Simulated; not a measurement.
# Th4Co8, r2SCAN: a self-consistent calculation at fixed positions

Program: an electronic-structure code (development build), plane waves with its own PAW datasets. The cell is strained, with displaced atoms. It was generated, and needn't be a real material.

## Input

Lengths are in Å, energies in eV and positions fractional. Keys for the starting density, mixing and convergence are left out.

```yaml
crystal:
  lattice:
    - [1.986363, 1.983225, 4.819927]
    - [5.952237, -1.968995, -4.822962]
    - [1.997167, 5.950408, -4.824673]
  atoms:
    - { symbol: Th, position: [0.012599, 0.001839, 0.0113] }
    - { symbol: Th, position: [0.489902, 0.499048, 0.006052] }
    - { symbol: Th, position: [0.75599, 0.260387, 0.501762] }
    - { symbol: Th, position: [0.237644, 0.746678, 0.496078] }
    - { symbol: Co, position: [0.212466, 0.067641, 0.630984] }
    - { symbol: Co, position: [0.698862, 0.568095, 0.607716] }
    - { symbol: Co, position: [0.966466, 0.324494, 0.118429] }
    - { symbol: Co, position: [0.43276, 0.840821, 0.090027] }
    - { symbol: Co, position: [0.564976, 0.186136, 0.87969] }
    - { symbol: Co, position: [0.081993, 0.684549, 0.863193] }
    - { symbol: Co, position: [0.286452, 0.425128, 0.3897] }
    - { symbol: Co, position: [0.811494, 0.929631, 0.382047] }
kpoints:
  mp_grid: { grid: [4, 3, 3], shift: [0.5, 0.5, 0.0] }
magnetization:
  spin_polarized: false
scf:
  occupations: { method: fermi_dirac }
  lower_state_search: "off"
hamiltonian:
  pseudopotentials: { kind: paw }
  xc: r2scan
basis:
  ecutwfc: 500
```

## Result

- Free energy: -94017.8711 eV per cell, -7834.8226 eV per atom (its zero depends on the PAW datasets)
- Energy extrapolated to zero smearing: -94017.3825 eV per cell
- Valence electrons: 184
- k-points at the start of the run: 18
- Spin: not polarised

Electrons near each atom are the smooth valence density's integral over a sphere (radii in Å: Th 1.40, Co 1.39). The spheres may overlap, only waves up to 11 Å⁻¹ are summed, and the values aren't ionic charges.

| Atom | Electrons |
|---|---|
| Th 1 | 8.46 |
| Th 2 | 8.43 |
| Th 3 | 8.45 |
| Th 4 | 8.45 |
| Co 5 | 16.25 |
| Co 6 | 16.29 |
| Co 7 | 16.28 |
| Co 8 | 16.33 |
| Co 9 | 16.29 |
| Co 10 | 16.28 |
| Co 11 | 16.30 |
| Co 12 | 16.23 |

Long-wave Fourier components of the smooth valence density, as its integral over the cell times exp(-iG·r), in electrons:

| h k l | d, Å | Re | Im |
|---|---|---|---|
| 0 0 1 | 7.333 | -0.15 | 3.27 |
| 0 1 0 | 6.972 | 0.68 | -1.40 |
| 0 1 1 | 6.224 | 2.37 | -0.33 |
| 1 0 0 | 5.225 | 2.28 | -6.83 |
| 1 -1 0 | 4.991 | -4.82 | -1.38 |
| 1 -1 -1 | 4.822 | -90.2 | 7.69 |
| 0 1 -1 | 4.364 | 6.68 | -0.89 |
| 1 0 -1 | 4.350 | -5.08 | -0.15 |
| 1 0 1 | 4.167 | -1.39 | -8.71 |
| 0 1 2 | 3.828 | -3.49 | 1.27 |
| 0 2 1 | 3.671 | 28.5 | -1.22 |
| 1 1 0 | 3.670 | 8.96 | 0.34 |
| 1 -2 -1 | 3.668 | 0.34 | -2.21 |
| 0 0 2 | 3.667 | 32.8 | 0.23 |

This state isn't known to be the ground state.
